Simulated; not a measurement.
# Pd10Ge6, a composed functional +U: a self-consistent calculation at fixed positions

Program: an electronic-structure code (development build), plane waves with its own PAW datasets. The cell is a known structure type with other elements put in, at an estimated volume. It was generated, and needn't be a real material.

## Input

Lengths are in Å, energies in eV and positions fractional. Keys for the starting density, mixing and convergence are left out.

```yaml
crystal:
  lattice:
    - [10.508654, 0.0, 0.0]
    - [0.0, 5.340151, 0.0]
    - [0.0, 0.0, 4.042304]
  atoms:
    - { symbol: Pd, position: [0.23, 0.09, 0.0] }
    - { symbol: Pd, position: [0.77, 0.91, 0.0] }
    - { symbol: Pd, position: [0.73, 0.41, 0.0] }
    - { symbol: Pd, position: [0.27, 0.59, 0.0] }
    - { symbol: Ge, position: [0.15, 0.34, 0.5] }
    - { symbol: Ge, position: [0.85, 0.66, 0.5] }
    - { symbol: Ge, position: [0.65, 0.16, 0.5] }
    - { symbol: Ge, position: [0.35, 0.84, 0.5] }
    - { symbol: Pd, position: [0.0, 0.5, 0.0] }
    - { symbol: Pd, position: [0.5, 0.0, 0.0] }
    - { symbol: Pd, position: [0.39, 0.32, 0.5] }
    - { symbol: Pd, position: [0.61, 0.68, 0.5] }
    - { symbol: Pd, position: [0.89, 0.18, 0.5] }
    - { symbol: Pd, position: [0.11, 0.82, 0.5] }
    - { symbol: Ge, position: [0.0, 0.0, 0.0] }
    - { symbol: Ge, position: [0.5, 0.5, 0.0] }
kpoints:
  mp_grid: { grid: [2, 4, 5], shift: [0.5, 0.5, 0.5] }
magnetization:
  spin_polarized: false
scf:
  occupations: { method: methfessel_paxton, width: 0.0187 }
  lower_state_search: "off"
hamiltonian:
  pseudopotentials: { kind: paw }
  xc: { exchange: r2scan, correlation: pbesol }
  hubbard:
    projectors: all-electron-ortho-atomic
    sites: [{ species: Pd, l: d, u: 4.35, j: 0.74 }]
basis:
  ecutwfc: 500
```

## Result

- Free energy: -95784.2643 eV per cell, -5986.5165 eV per atom (its zero depends on the PAW datasets)
- Energy extrapolated to zero smearing: -95784.2641 eV per cell
- Valence electrons: 264
- k-points at the start of the run: 6
- Spin: not polarised

Electrons near each atom are the smooth valence density's integral over a sphere (radii in Å: Pd 1.40, Ge 1.40). The spheres may overlap, only waves up to 11 Å⁻¹ are summed, and the values aren't ionic charges.

| Atom | Electrons |
|---|---|
| Pd 1 | 17.68 |
| Pd 2 | 17.68 |
| Pd 3 | 17.68 |
| Pd 4 | 17.68 |
| Ge 5 | 13.07 |
| Ge 6 | 13.07 |
| Ge 7 | 13.07 |
| Ge 8 | 13.07 |
| Pd 9 | 17.52 |
| Pd 10 | 17.52 |
| Pd 11 | 17.71 |
| Pd 12 | 17.71 |
| Pd 13 | 17.71 |
| Pd 14 | 17.71 |
| Ge 15 | 13.33 |
| Ge 16 | 13.33 |

Eigenvalues of the Hubbard occupation matrices (for one spin):

- Pd 1 4d: 0.90 0.93 0.96 0.97 0.98
- Pd 2 4d: 0.90 0.93 0.96 0.97 0.98
- Pd 3 4d: 0.90 0.93 0.96 0.97 0.98
- Pd 4 4d: 0.90 0.93 0.96 0.97 0.98
- Pd 9 4d: 0.90 0.92 0.96 0.98 0.98
- Pd 10 4d: 0.90 0.92 0.96 0.98 0.98
- Pd 11 4d: 0.92 0.93 0.95 0.96 0.97
- Pd 12 4d: 0.92 0.93 0.95 0.96 0.97
- Pd 13 4d: 0.92 0.93 0.95 0.96 0.97
- Pd 14 4d: 0.92 0.93 0.95 0.96 0.97

Long-wave Fourier components of the smooth valence density, as its integral over the cell times exp(-iG·r), in electrons:

| h k l | d, Å | Re | Im |
|---|---|---|---|
| 2 0 0 | 5.254 | -8.24 | 0.00 |
| 1 1 0 | 4.761 | 4.70 | 0.00 |
| 1 -1 0 | 4.761 | 4.70 | 0.00 |
| 0 0 1 | 4.042 | 6.15 | 0.00 |
| 2 1 0 | 3.745 | 6.52 | 0.00 |
| 2 -1 0 | 3.745 | -6.52 | 0.00 |
| 2 0 1 | 3.204 | -0.06 | 0.00 |
| 2 0 -1 | 3.204 | -0.06 | 0.00 |
| 1 1 1 | 3.081 | -2.75 | 0.00 |
| 1 1 -1 | 3.081 | -2.75 | 0.00 |
| 1 -1 1 | 3.081 | -2.75 | 0.00 |
| 1 -1 -1 | 3.081 | -2.75 | 0.00 |
| 3 1 0 | 2.929 | -8.60 | 0.00 |
| 3 -1 0 | 2.929 | -8.60 | 0.00 |

This state isn't known to be the ground state.
